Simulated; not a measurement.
# I2O2Cl2, r2SCAN: a self-consistent calculation at fixed positions

Program: an electronic-structure code (development build), plane waves with its own PAW datasets. The cell is strained, with displaced atoms. It was generated, and needn't be a real material.

## Input

Lengths are in Å, energies in eV and positions fractional. Keys for the starting density, mixing and convergence are left out.

```yaml
crystal:
  lattice:
    - [4.020745, 0.010824, 0.019686]
    - [0.00938, 3.420983, -0.012324]
    - [0.039131, -0.028265, 7.812477]
  atoms:
    - { symbol: I, position: [0.032823, 0.490139, 0.121453] }
    - { symbol: I, position: [0.51258, 0.991338, 0.874604] }
    - { symbol: O, position: [0.005464, 0.985523, 0.971545] }
    - { symbol: O, position: [0.4748, 0.476676, 0.040931] }
    - { symbol: Cl, position: [0.998469, 0.985814, 0.356269] }
    - { symbol: Cl, position: [0.491032, 0.487629, 0.650138] }
kpoints:
  mp_grid: { grid: [5, 5, 3], shift: [0.0, 0.0, 0.5] }
magnetization:
  spin_polarized: false
scf:
  occupations: { method: fermi_dirac }
  lower_state_search: "off"
hamiltonian:
  pseudopotentials: { kind: paw }
  xc: r2scan
basis:
  ecutwfc: 500
```

## Result

- Free energy: -18347.1312 eV per cell, -3057.8552 eV per atom (its zero depends on the PAW datasets)
- Energy extrapolated to zero smearing: -18347.0845 eV per cell
- Valence electrons: 60
- k-points at the start of the run: 38
- Spin: not polarised

Electrons near each atom are the smooth valence density's integral over a sphere (radii in Å: I 1.40, O 0.95, Cl 1.28). The spheres may overlap, only waves up to 11 Å⁻¹ are summed, and the values aren't ionic charges.

| Atom | Electrons |
|---|---|
| I 1 | 15.62 |
| I 2 | 15.40 |
| O 3 | 5.84 |
| O 4 | 5.88 |
| Cl 5 | 6.30 |
| Cl 6 | 6.31 |

Long-wave Fourier components of the smooth valence density, as its integral over the cell times exp(-iG·r), in electrons:

| h k l | d, Å | Re | Im |
|---|---|---|---|
| 0 0 1 | 7.812 | 25.4 | -0.01 |
| 1 0 0 | 4.021 | -0.14 | -2.69 |
| 0 0 2 | 3.906 | 6.94 | -0.50 |
| 1 0 1 | 3.589 | -2.20 | -22.3 |
| 1 0 -1 | 3.561 | 2.21 | 18.6 |
| 0 1 0 | 3.421 | 0.06 | -0.29 |
| 0 1 -1 | 3.142 | 0.42 | -10.8 |
| 0 1 1 | 3.125 | -0.77 | 10.2 |
| 1 0 2 | 2.816 | -2.10 | -9.73 |
| 1 0 -2 | 2.788 | 4.10 | 8.31 |
| 1 1 0 | 2.612 | -4.23 | 3.52 |
| 0 0 3 | 2.604 | -0.51 | -1.46 |
| 1 -1 0 | 2.598 | -3.77 | 2.76 |
| 0 1 -2 | 2.583 | 1.94 | -26.2 |

This state isn't known to be the ground state.
